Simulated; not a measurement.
# Tl2Pd5RuEr4, revPBE: a self-consistent calculation at fixed positions

Program: an electronic-structure code (development build), plane waves with its own PAW datasets. The cell is a crystal's, with a point defect. It was generated, and needn't be a real material.

## Input

Lengths are in Å, energies in eV and positions fractional. Keys for the starting density, mixing and convergence are left out.

```yaml
crystal:
  lattice:
    - [5.214229, 0.06437, 0.01765]
    - [0.076674, 6.149737, -0.064385]
    - [0.028206, -0.086382, 8.345216]
  atoms:
    - { symbol: Tl, position: [0.251821, 0.458551, 0.574631] }
    - { symbol: Tl, position: [0.748716, 0.48906, 0.450134] }
    - { symbol: Pd, position: [0.269113, 0.199472, 0.787008] }
    - { symbol: Pd, position: [0.236277, 0.760363, 0.768936] }
    - { symbol: Pd, position: [0.738565, 0.79048, 0.223302] }
    - { symbol: Pd, position: [0.732274, 0.218373, 0.217602] }
    - { symbol: Pd, position: [0.990322, 0.980041, 0.00262] }
    - { symbol: Ru, position: [0.515434, 0.993619, 0.987566] }
    - { symbol: Er, position: [0.26809, 0.007555, 0.385918] }
    - { symbol: Er, position: [0.737959, 0.026727, 0.630158] }
    - { symbol: Er, position: [0.270742, 0.482704, 0.130529] }
    - { symbol: Er, position: [0.747323, 0.54343, 0.866026] }
kpoints:
  mp_grid: { grid: [4, 3, 2], shift: [0.5, 0.0, 0.0] }
magnetization:
  spin_polarized: false
scf:
  occupations: { method: fermi_dirac }
  lower_state_search: "off"
hamiltonian:
  pseudopotentials: { kind: paw }
  xc: revpbe
basis:
  ecutwfc: 420
```

## Result

- Free energy: -112065.4653 eV per cell, -9338.7888 eV per atom (its zero depends on the PAW datasets)
- Energy extrapolated to zero smearing: -112064.2347 eV per cell
- Valence electrons: 220
- k-points at the start of the run: 12
- Spin: not polarised

Electrons near each atom are the smooth valence density's integral over a sphere (radii in Å: Tl 1.40, Pd 1.40, Ru 1.40, Er 1.40). The spheres may overlap, only waves up to 11 Å⁻¹ are summed, and the values aren't ionic charges.

| Atom | Electrons |
|---|---|
| Tl 1 | 11.68 |
| Tl 2 | 11.52 |
| Pd 3 | 17.53 |
| Pd 4 | 17.44 |
| Pd 5 | 17.37 |
| Pd 6 | 17.42 |
| Pd 7 | 17.43 |
| Ru 8 | 15.16 |
| Er 9 | 19.95 |
| Er 10 | 19.97 |
| Er 11 | 19.91 |
| Er 12 | 19.94 |

Long-wave Fourier components of the smooth valence density, as its integral over the cell times exp(-iG·r), in electrons:

| h k l | d, Å | Re | Im |
|---|---|---|---|
| 0 0 1 | 8.344 | 20.4 | 4.40 |
| 0 1 0 | 6.147 | 22.4 | -1.45 |
| 1 0 0 | 5.213 | -7.81 | 2.53 |
| 0 1 -1 | 4.999 | 2.22 | 8.38 |
| 0 1 1 | 4.900 | -5.16 | 7.70 |
| 1 0 1 | 4.435 | 16.3 | 5.59 |
| 1 0 -1 | 4.407 | -11.9 | 0.09 |
| 0 0 2 | 4.172 | -16.0 | -1.36 |
| 1 1 0 | 4.026 | -4.97 | 8.11 |
| 1 -1 0 | 3.928 | 5.76 | -2.17 |
| 1 1 -1 | 3.637 | -3.06 | 7.81 |
| 1 1 1 | 3.614 | 4.11 | 4.35 |
| 1 -1 1 | 3.580 | 17.8 | 0.44 |
| 1 -1 -1 | 3.528 | 3.03 | 4.83 |

This state isn't known to be the ground state.
